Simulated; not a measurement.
# Ni2Se2Tl, PBE: a self-consistent calculation at fixed positions

Program: an electronic-structure code (development build), plane waves with its own PAW datasets. The cell is a known structure type with other elements put in, then strained and with its atoms displaced. It was generated, and needn't be a real material.

## Input

Lengths are in Å, energies in eV and positions fractional. Keys for the starting density, mixing and convergence are left out.

```yaml
crystal:
  lattice:
    - [-0.001513, 3.796169, -0.007426]
    - [3.807008, -0.001513, -0.010854]
    - [1.921023, 1.909833, -6.398748]
  atoms:
    - { symbol: Ni, position: [0.692568, 0.225138, 0.488665] }
    - { symbol: Ni, position: [0.277867, 0.802112, 0.497308] }
    - { symbol: Se, position: [0.365184, 0.363556, 0.274627] }
    - { symbol: Se, position: [0.620861, 0.604628, 0.717742] }
    - { symbol: Tl, position: [0.894619, 0.963127, 0.054666] }
kpoints:
  mp_grid: { grid: [5, 5, 3], shift: [0.5, 0.0, 0.5] }
magnetization:
  spin_polarized: false
scf:
  occupations: { method: fermi_dirac }
  lower_state_search: "off"
hamiltonian:
  pseudopotentials: { kind: paw }
  xc: pbe
basis:
  ecutwfc: 420
```

## Result

- Free energy: -34062.0506 eV per cell, -6812.4101 eV per atom (its zero depends on the PAW datasets)
- Energy extrapolated to zero smearing: -34061.9817 eV per cell
- Valence electrons: 81
- k-points at the start of the run: 38
- Spin: not polarised

Electrons near each atom are the smooth valence density's integral over a sphere (radii in Å: Ni 1.38, Se 1.40, Tl 1.40). The spheres may overlap, only waves up to 11 Å⁻¹ are summed, and the values aren't ionic charges.

| Atom | Electrons |
|---|---|
| Ni 1 | 18.06 |
| Ni 2 | 18.04 |
| Se 3 | 15.42 |
| Se 4 | 15.16 |
| Tl 5 | 11.25 |

Long-wave Fourier components of the smooth valence density, as the integral over the cell of the density times exp(-iG·r), in electrons:

| h k l | d, Å | Re | Im |
|---|---|---|---|
| 0 0 1 | 6.389 | -28.3 | -5.28 |
| 0 1 1 | 3.654 | -12.8 | -2.23 |
| 1 0 1 | 3.643 | 2.27 | 2.79 |
| 0 1 0 | 3.643 | -2.42 | -0.47 |
| 1 0 0 | 3.635 | -18.1 | 3.58 |
| 0 0 2 | 3.195 | 12.4 | -3.20 |
| 0 1 2 | 2.847 | 32.7 | 0.02 |
| 1 0 2 | 2.840 | 17.0 | 0.04 |
| 0 1 -1 | 2.830 | 16.6 | 5.51 |
| 1 0 -1 | 2.829 | 27.1 | 6.07 |
| 1 -1 0 | 2.689 | 0.35 | -3.18 |
| 1 1 1 | 2.687 | 2.69 | 5.35 |
| 1 1 2 | 2.483 | 19.3 | 1.79 |
| 1 -1 -1 | 2.480 | 24.0 | 7.46 |

This state isn't known to be the ground state. Spin polarisation was switched off, and a magnetic state may lie much lower.
